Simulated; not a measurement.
# K4ZnP2, PBE: a self-consistent calculation at fixed positions

Program: an electronic-structure code (development build), plane waves with its own PAW datasets. The cell is a known structure type with other elements put in, then strained and with its atoms displaced. It was generated, and needn't be a real material.

## Input

Lengths are in Å, energies in eV and positions fractional. Keys for the starting density, mixing and convergence are left out.

```yaml
crystal:
  lattice:
    - [5.672597, 0.008183, -0.005657]
    - [-2.829212, 4.916649, 0.013265]
    - [-2.842954, 1.655367, 9.051155]
  atoms:
    - { symbol: K, position: [0.207665, 0.796702, 0.628431] }
    - { symbol: K, position: [0.809555, 0.208068, 0.384309] }
    - { symbol: K, position: [0.400528, 0.588609, 0.183417] }
    - { symbol: K, position: [0.599172, 0.392554, 0.82467] }
    - { symbol: Zn, position: [0.994136, 0.998641, 0.005598] }
    - { symbol: P, position: [0.074562, 0.897994, 0.268453] }
    - { symbol: P, position: [0.917379, 0.101422, 0.735287] }
kpoints:
  mp_grid: { grid: [4, 4, 2], shift: [0.5, 0.0, 0.5] }
magnetization:
  spin_polarized: false
scf:
  occupations: { method: fermi_dirac }
  lower_state_search: "off"
hamiltonian:
  pseudopotentials: { kind: paw }
  xc: pbe
basis:
  ecutwfc: 420
```

## Result

- Free energy: -10984.1321 eV per cell, -1569.1617 eV per atom (its zero depends on the PAW datasets)
- Energy extrapolated to zero smearing: -10984.1318 eV per cell
- Valence electrons: 58
- k-points at the start of the run: 16
- Spin: not polarised

Electrons near each atom are the smooth valence density's integral over a sphere (radii in Å: K 1.40, Zn 1.40, P 1.39). The spheres may overlap, only waves up to 11 Å⁻¹ are summed, and the values aren't ionic charges.

| Atom | Electrons |
|---|---|
| K 1 | 7.84 |
| K 2 | 7.84 |
| K 3 | 7.84 |
| K 4 | 7.84 |
| Zn 5 | 11.14 |
| P 6 | 4.30 |
| P 7 | 4.28 |

Long-wave Fourier components of the smooth valence density, as its integral over the cell times exp(-iG·r), in electrons:

| h k l | d, Å | Re | Im |
|---|---|---|---|
| 0 0 1 | 9.045 | 5.67 | -0.09 |
| 1 0 0 | 4.842 | 9.93 | 0.31 |
| 0 1 0 | 4.838 | 8.78 | -0.62 |
| 1 -1 -1 | 4.833 | 9.54 | 1.19 |
| 0 1 1 | 4.632 | 4.37 | 0.41 |
| 1 0 -1 | 4.625 | 3.26 | 1.05 |
| 1 -1 0 | 4.610 | 6.31 | 0.54 |
| 0 0 2 | 4.522 | -4.98 | -0.16 |
| 1 -1 -2 | 3.984 | 0.87 | 1.12 |
| 1 0 1 | 3.984 | 0.68 | -0.28 |
| 0 1 -1 | 3.975 | 0.54 | -0.40 |
| 0 1 2 | 3.653 | 27.2 | -1.46 |
| 1 0 -2 | 3.645 | 26.8 | 1.63 |
| 1 -1 1 | 3.633 | 27.5 | -2.00 |

This state isn't known to be the ground state.
